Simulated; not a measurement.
# Tl4O10Ge2, r2SCAN: a self-consistent calculation at fixed positions

Program: an electronic-structure code (development build), plane waves with its own PAW datasets. The cell is a known structure type with other elements put in, at an estimated volume. It was generated, and needn't be a real material.

## Input

Lengths are in Å, energies in eV and positions fractional. Keys for the starting density, mixing and convergence are left out.

```yaml
crystal:
  lattice:
    - [0.0, 5.425819, 0.0]
    - [7.737693, -2.712909, 0.0]
    - [0.0, 0.0, -5.31025]
  atoms:
    - { symbol: Tl, position: [0.38585, 0.33554, 0.75] }
    - { symbol: Tl, position: [0.61415, 0.66446, 0.25] }
    - { symbol: Tl, position: [0.05031, 0.66446, 0.75] }
    - { symbol: Tl, position: [0.94969, 0.33554, 0.25] }
    - { symbol: O, position: [0.579, 0.0, 0.471] }
    - { symbol: O, position: [0.421, 0.0, 0.971] }
    - { symbol: O, position: [0.2638, 0.1916, 0.334] }
    - { symbol: O, position: [0.7362, 0.8084, 0.834] }
    - { symbol: O, position: [0.0722, 0.8084, 0.334] }
    - { symbol: O, position: [0.9278, 0.1916, 0.834] }
    - { symbol: Ge, position: [0.6862, 0.0, 0.7874] }
    - { symbol: Ge, position: [0.3138, 0.0, 0.2874] }
    - { symbol: O, position: [0.735, 0.506, 0.525] }
    - { symbol: O, position: [0.265, 0.494, 0.025] }
    - { symbol: O, position: [0.229, 0.494, 0.525] }
    - { symbol: O, position: [0.771, 0.506, 0.025] }
kpoints:
  mp_grid: { grid: [4, 3, 4], shift: [0.5, 0.5, 0.5] }
magnetization:
  spin_polarized: false
scf:
  occupations: { method: fermi_dirac }
  lower_state_search: "off"
hamiltonian:
  pseudopotentials: { kind: paw }
  xc: r2scan
basis:
  ecutwfc: 500
```

## Result

- Free energy: -60114.1521 eV per cell, -3757.1345 eV per atom (its zero depends on the PAW datasets)
- Energy extrapolated to zero smearing: -60114.1131 eV per cell
- Valence electrons: 140
- k-points at the start of the run: 12
- Spin: not polarised

Electrons near each atom are the smooth valence density's integral over a sphere (radii in Å: Tl 1.40, O 0.95, Ge 1.40). The spheres may overlap, only waves up to 11 Å⁻¹ are summed, and the values aren't ionic charges.

| Atom | Electrons |
|---|---|
| Tl 1 | 11.16 |
| Tl 2 | 11.16 |
| Tl 3 | 11.16 |
| Tl 4 | 11.16 |
| O 5 | 5.85 |
| O 6 | 5.85 |
| O 7 | 5.74 |
| O 8 | 5.74 |
| O 9 | 5.74 |
| O 10 | 5.74 |
| Ge 11 | 15.30 |
| Ge 12 | 15.30 |
| O 13 | 5.63 |
| O 14 | 5.63 |
| O 15 | 5.63 |
| O 16 | 5.63 |

Long-wave Fourier components of the smooth valence density, as its integral over the cell times exp(-iG·r), in electrons:

| h k l | d, Å | Re | Im |
|---|---|---|---|
| 0 1 0 | 7.738 | -1.23 | 0.00 |
| 1 0 0 | 5.120 | -5.45 | 0.00 |
| 1 -1 0 | 5.120 | -5.45 | 0.00 |
| 0 2 0 | 3.869 | 20.4 | 0.00 |
| 1 1 0 | 3.739 | -27.0 | 0.00 |
| 1 -2 0 | 3.739 | -27.0 | 0.00 |
| 1 0 1 | 3.686 | -14.4 | 7.01 |
| 1 0 -1 | 3.686 | 14.4 | 7.01 |
| 1 -1 1 | 3.686 | -14.4 | 7.01 |
| 1 -1 -1 | 3.686 | 14.4 | 7.01 |
| 1 1 1 | 3.057 | -40.5 | -1.89 |
| 1 1 -1 | 3.057 | 40.5 | -1.89 |
| 1 -2 1 | 3.057 | -40.5 | -1.89 |
| 1 -2 -1 | 3.057 | 40.5 | -1.89 |

This state isn't known to be the ground state.
